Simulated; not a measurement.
# O4Au2In2Ge, BLYP: a self-consistent calculation at fixed positions

Program: an electronic-structure code (development build), plane waves with its own PAW datasets. The cell is a crystal's, with a point defect. It was generated, and needn't be a real material.

## Input

Lengths are in Å, energies in eV and positions fractional. Keys for the starting density, mixing and convergence are left out.

```yaml
crystal:
  lattice:
    - [1.703712, 3.002362, -0.020488]
    - [-1.667579, 2.981501, -0.064182]
    - [0.164104, -0.183594, 12.84501]
  atoms:
    - { symbol: O, position: [0.322497, 0.348813, 0.087573] }
    - { symbol: O, position: [0.668053, 0.643362, 0.580677] }
    - { symbol: O, position: [0.315674, 0.336126, 0.417848] }
    - { symbol: O, position: [0.621076, 0.714589, 0.915433] }
    - { symbol: Au, position: [0.350515, 0.337669, 0.254096] }
    - { symbol: Au, position: [0.710169, 0.636676, 0.740447] }
    - { symbol: In, position: [0.980967, 0.997936, 0.99851] }
    - { symbol: In, position: [0.925068, 0.056779, 0.499928] }
    - { symbol: Ge, position: [0.315272, 0.346389, 0.635535] }
kpoints:
  mp_grid: { grid: [6, 6, 2], shift: [0.5, 0.5, 0.5] }
magnetization:
  spin_polarized: false
scf:
  occupations: { method: fermi_dirac }
  lower_state_search: "off"
hamiltonian:
  pseudopotentials: { kind: paw }
  xc: blyp
basis:
  ecutwfc: 420
```

## Result

- Free energy: -44152.4947 eV per cell, -4905.8327 eV per atom (its zero depends on the PAW datasets)
- Energy extrapolated to zero smearing: -44152.4716 eV per cell
- Valence electrons: 102
- k-points at the start of the run: 36
- Spin: not polarised

Electrons near each atom are the smooth valence density's integral over a sphere (radii in Å: O 0.95, Au 1.40, In 1.40, Ge 1.40). The spheres may overlap, only waves up to 11 Å⁻¹ are summed, and the values aren't ionic charges.

| Atom | Electrons |
|---|---|
| O 1 | 5.61 |
| O 2 | 5.92 |
| O 3 | 5.68 |
| O 4 | 5.61 |
| Au 5 | 17.74 |
| Au 6 | 18.23 |
| In 7 | 11.44 |
| In 8 | 11.94 |
| Ge 9 | 13.92 |

Long-wave Fourier components of the smooth valence density, as its integral over the cell times exp(-iG·r), in electrons:

| h k l | d, Å | Re | Im |
|---|---|---|---|
| 0 0 1 | 12.838 | -10.7 | 10.1 |
| 0 0 2 | 6.419 | -1.87 | -13.5 |
| 0 0 3 | 4.279 | 12.3 | 6.79 |
| 0 0 4 | 3.209 | 21.4 | 4.75 |
| 1 1 0 | 2.991 | -9.94 | 10.9 |
| 1 0 0 | 2.952 | -8.56 | -3.83 |
| 1 1 -1 | 2.932 | -17.7 | 0.99 |
| 0 1 0 | 2.920 | -13.1 | -11.0 |
| 1 1 1 | 2.895 | 24.9 | -9.92 |
| 1 0 1 | 2.883 | -18.2 | 2.68 |
| 1 0 -1 | 2.872 | 23.3 | 1.97 |
| 0 1 -1 | 2.870 | 25.4 | 13.2 |
| 0 1 1 | 2.825 | -13.4 | 3.59 |
| 1 1 -2 | 2.741 | 14.1 | -5.43 |

This state isn't known to be the ground state.
